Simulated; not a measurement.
# Sb2Mg2Yb, PBEsol: a self-consistent calculation at fixed positions

Program: an electronic-structure code (development build), plane waves with its own PAW datasets. The cell is a crystal's, with a point defect. It was generated, and needn't be a real material.

## Input

Lengths are in Å, energies in eV and positions fractional. Keys for the starting density, mixing and convergence are left out.

```yaml
crystal:
  lattice:
    - [4.590166, 0.09473, -0.072559]
    - [-2.213044, 3.917733, 0.03943]
    - [-0.117655, 0.005898, 7.503756]
  atoms:
    - { symbol: Sb, position: [0.680862, 0.287193, 0.257725] }
    - { symbol: Sb, position: [0.360923, 0.681421, 0.765592] }
    - { symbol: Mg, position: [0.980963, 0.995908, 0.003742] }
    - { symbol: Yb, position: [0.653065, 0.307968, 0.640888] }
    - { symbol: Mg, position: [0.338895, 0.682784, 0.342761] }
kpoints:
  mp_grid: { grid: [5, 5, 3], shift: [0.5, 0.5, 0.5] }
magnetization:
  spin_polarized: false
scf:
  occupations: { method: fermi_dirac }
  lower_state_search: "off"
hamiltonian:
  pseudopotentials: { kind: paw }
  xc: pbesol
basis:
  ecutwfc: 420
```

## Result

- Free energy: -30318.4006 eV per cell, -6063.6801 eV per atom (its zero depends on the PAW datasets)
- Energy extrapolated to zero smearing: -30318.3571 eV per cell
- Valence electrons: 74
- k-points at the start of the run: 38
- Spin: not polarised

Electrons near each atom are the smooth valence density's integral over a sphere (radii in Å: Sb 1.40, Mg 1.40, Yb 1.40). The spheres may overlap, only waves up to 11 Å⁻¹ are summed, and the values aren't ionic charges.

| Atom | Electrons |
|---|---|
| Sb 1 | 13.34 |
| Sb 2 | 13.39 |
| Mg 3 | 8.66 |
| Yb 4 | 22.26 |
| Mg 5 | 9.04 |

Long-wave Fourier components of the smooth valence density, as its integral over the cell times exp(-iG·r), in electrons:

| h k l | d, Å | Re | Im |
|---|---|---|---|
| 0 0 1 | 7.501 | -9.29 | 9.27 |
| 1 0 0 | 4.042 | -19.0 | 11.4 |
| 0 1 0 | 3.963 | -9.14 | -11.0 |
| 1 -1 0 | 3.900 | -20.3 | -5.15 |
| 0 0 2 | 3.751 | -19.9 | -8.19 |
| 1 0 -1 | 3.598 | 15.6 | 0.91 |
| 1 0 1 | 3.520 | 15.9 | -13.1 |
| 0 1 1 | 3.507 | 12.7 | 3.96 |
| 1 -1 -1 | 3.501 | 14.7 | 8.62 |
| 0 1 -1 | 3.500 | 13.1 | 12.7 |
| 1 -1 1 | 3.421 | 17.4 | 6.87 |
| 1 0 -2 | 2.786 | 0.19 | -4.50 |
| 1 -1 -2 | 2.742 | 38.4 | -4.76 |
| 0 1 2 | 2.727 | -6.43 | 2.95 |

This state isn't known to be the ground state.
